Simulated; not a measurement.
# Te4Au2I2F, PBE: a self-consistent calculation at fixed positions

Program: an electronic-structure code (development build), plane waves with its own PAW datasets. The cell is a crystal's, with a point defect. It was generated, and needn't be a real material.

## Input

Lengths are in Å, energies in eV and positions fractional. Keys for the starting density, mixing and convergence are left out.

```yaml
crystal:
  lattice:
    - [4.293779, 0.035406, 0.133246]
    - [0.109805, 12.768446, 0.052137]
    - [0.155749, 0.01965, 4.96981]
  atoms:
    - { symbol: Te, position: [0.496554, 0.080685, 0.192664] }
    - { symbol: Te, position: [0.499418, 0.41929, 0.201372] }
    - { symbol: Te, position: [0.505957, 0.920339, 0.804356] }
    - { symbol: Te, position: [0.504362, 0.576938, 0.808061] }
    - { symbol: Au, position: [0.005107, 0.999872, 0.500744] }
    - { symbol: Au, position: [0.01209, 0.500338, 0.497316] }
    - { symbol: I, position: [0.995207, 0.249948, 0.725258] }
    - { symbol: I, position: [0.000451, 0.75306, 0.27294] }
    - { symbol: F, position: [0.366783, 0.606192, 0.315456] }
kpoints:
  mp_grid: { grid: [4, 2, 4], shift: [0.0, 0.0, 0.0] }
magnetization:
  spin_polarized: false
scf:
  occupations: { method: methfessel_paxton, width: 0.0415 }
  lower_state_search: "off"
hamiltonian:
  pseudopotentials: { kind: paw }
  xc: pbe
basis:
  ecutwfc: 420
```

## Result

- Free energy: -70050.5222 eV per cell, -7783.3914 eV per atom (its zero depends on the PAW datasets)
- Energy extrapolated to zero smearing: -70050.5222 eV per cell
- Valence electrons: 143
- k-points at the start of the run: 20
- Spin: not polarised

Electrons near each atom are the smooth valence density's integral over a sphere (radii in Å: Te 1.40, Au 1.40, I 1.40, F 0.96). The spheres may overlap, only waves up to 11 Å⁻¹ are summed, and the values aren't ionic charges.

| Atom | Electrons |
|---|---|
| Te 1 | 13.93 |
| Te 2 | 13.96 |
| Te 3 | 13.93 |
| Te 4 | 13.93 |
| Au 5 | 17.76 |
| Au 6 | 17.83 |
| I 7 | 15.00 |
| I 8 | 14.98 |
| F 9 | 6.69 |

Long-wave Fourier components of the smooth valence density, as its integral over the cell times exp(-iG·r), in electrons:

| h k l | d, Å | Re | Im |
|---|---|---|---|
| 0 1 0 | 12.767 | -5.23 | 3.91 |
| 0 2 0 | 6.383 | 35.3 | -5.62 |
| 0 0 1 | 4.963 | -20.9 | -6.18 |
| 0 1 1 | 4.637 | 10.1 | 3.44 |
| 0 1 -1 | 4.614 | -5.60 | -6.08 |
| 1 0 0 | 4.287 | 3.76 | -5.30 |
| 0 3 0 | 4.256 | 1.20 | 5.64 |
| 1 1 0 | 4.084 | 6.29 | 1.84 |
| 1 -1 0 | 4.044 | 0.88 | 6.24 |
| 0 2 1 | 3.932 | -21.9 | 0.66 |
| 0 2 -1 | 3.904 | -12.0 | 2.66 |
| 1 2 0 | 3.586 | -24.9 | 1.53 |
| 1 -2 0 | 3.532 | -15.8 | -6.53 |
| 1 0 1 | 3.349 | -46.0 | 6.62 |

This state isn't known to be the ground state.
